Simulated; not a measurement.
# Hf4Au4, a composed functional: a self-consistent calculation at fixed positions

Program: an electronic-structure code (development build), plane waves with its own PAW datasets. The cell is a known structure type with other elements put in, at an estimated volume. It was generated, and needn't be a real material.

## Input

Lengths are in Å, energies in eV and positions fractional. Keys for the starting density, mixing and convergence are left out.

```yaml
crystal:
  lattice:
    - [1.93203, 3.346373, 0.0]
    - [-1.93203, 3.346373, 0.0]
    - [0.0, 0.0, 13.07015]
  atoms:
    - { symbol: Hf, position: [0.33333, 0.33334, 0.117] }
    - { symbol: Hf, position: [0.66666, 0.66667, 0.617] }
    - { symbol: Hf, position: [0.33333, 0.33334, 0.383] }
    - { symbol: Hf, position: [0.66667, 0.66667, 0.883] }
    - { symbol: Au, position: [0.0, 0.0, 0.0] }
    - { symbol: Au, position: [0.0, 0.0, 0.5] }
    - { symbol: Au, position: [0.66667, 0.66666, 0.25] }
    - { symbol: Au, position: [0.33334, 0.33333, 0.75] }
kpoints:
  mp_grid: { grid: [3, 3, 1], shift: [0, 0, 0] }
magnetization:
  spin_polarized: false
scf:
  occupations: { method: methfessel_paxton, width: 0.036 }
hamiltonian:
  pseudopotentials: { kind: paw }
  xc: { preset: r2scan0, exx: 0.341 }
basis:
  ecutwfc: 500
```

## Result

The hybrid ran on the mesh above. Its free energy and density were then corrected to a 5×5×2 mesh, by adding the change that an r2SCAN run showed between the two meshes.

- Free energy: -115546.3786 eV per cell, -14443.2973 eV per atom (its zero depends on the PAW datasets)
- Valence electrons: 180
- k-points at the start of the run: 3
- Spin: not polarised

Electrons near each atom are the smooth valence density's integral over a sphere (radii in Å: Hf 1.40, Au 1.40). The spheres may overlap, only waves up to 11 Å⁻¹ are summed, and the values aren't ionic charges.

| Atom | Electrons |
|---|---|
| Hf 1 | 23.82 |
| Hf 2 | 23.82 |
| Hf 3 | 23.82 |
| Hf 4 | 23.82 |
| Au 5 | 18.33 |
| Au 6 | 18.33 |
| Au 7 | 18.11 |
| Au 8 | 18.11 |

Long-wave Fourier components of the smooth valence density, as its integral over the cell times exp(-iG·r), in electrons:

| h k l | d, Å | Re | Im |
|---|---|---|---|
| 0 0 2 | 6.535 | 9.49 | 0.00 |
| 1 1 0 | 3.346 | -24.0 | 0.00 |
| 0 1 0 | 3.346 | -24.0 | 0.00 |
| 1 0 0 | 3.346 | -24.0 | 0.00 |
| 0 0 4 | 3.268 | -21.1 | 0.00 |
| 1 1 1 | 3.242 | 20.3 | 0.00 |
| 1 1 -1 | 3.242 | -20.3 | 0.00 |
| 0 1 1 | 3.242 | -20.3 | 0.00 |
| 0 1 -1 | 3.242 | 20.3 | 0.00 |
| 1 0 1 | 3.242 | -20.3 | 0.00 |
| 1 0 -1 | 3.242 | 20.3 | 0.00 |
| 1 1 2 | 2.979 | 31.3 | 0.00 |
| 1 1 -2 | 2.979 | 31.3 | 0.00 |
| 0 1 2 | 2.979 | 31.3 | 0.00 |

This state isn't known to be the ground state.
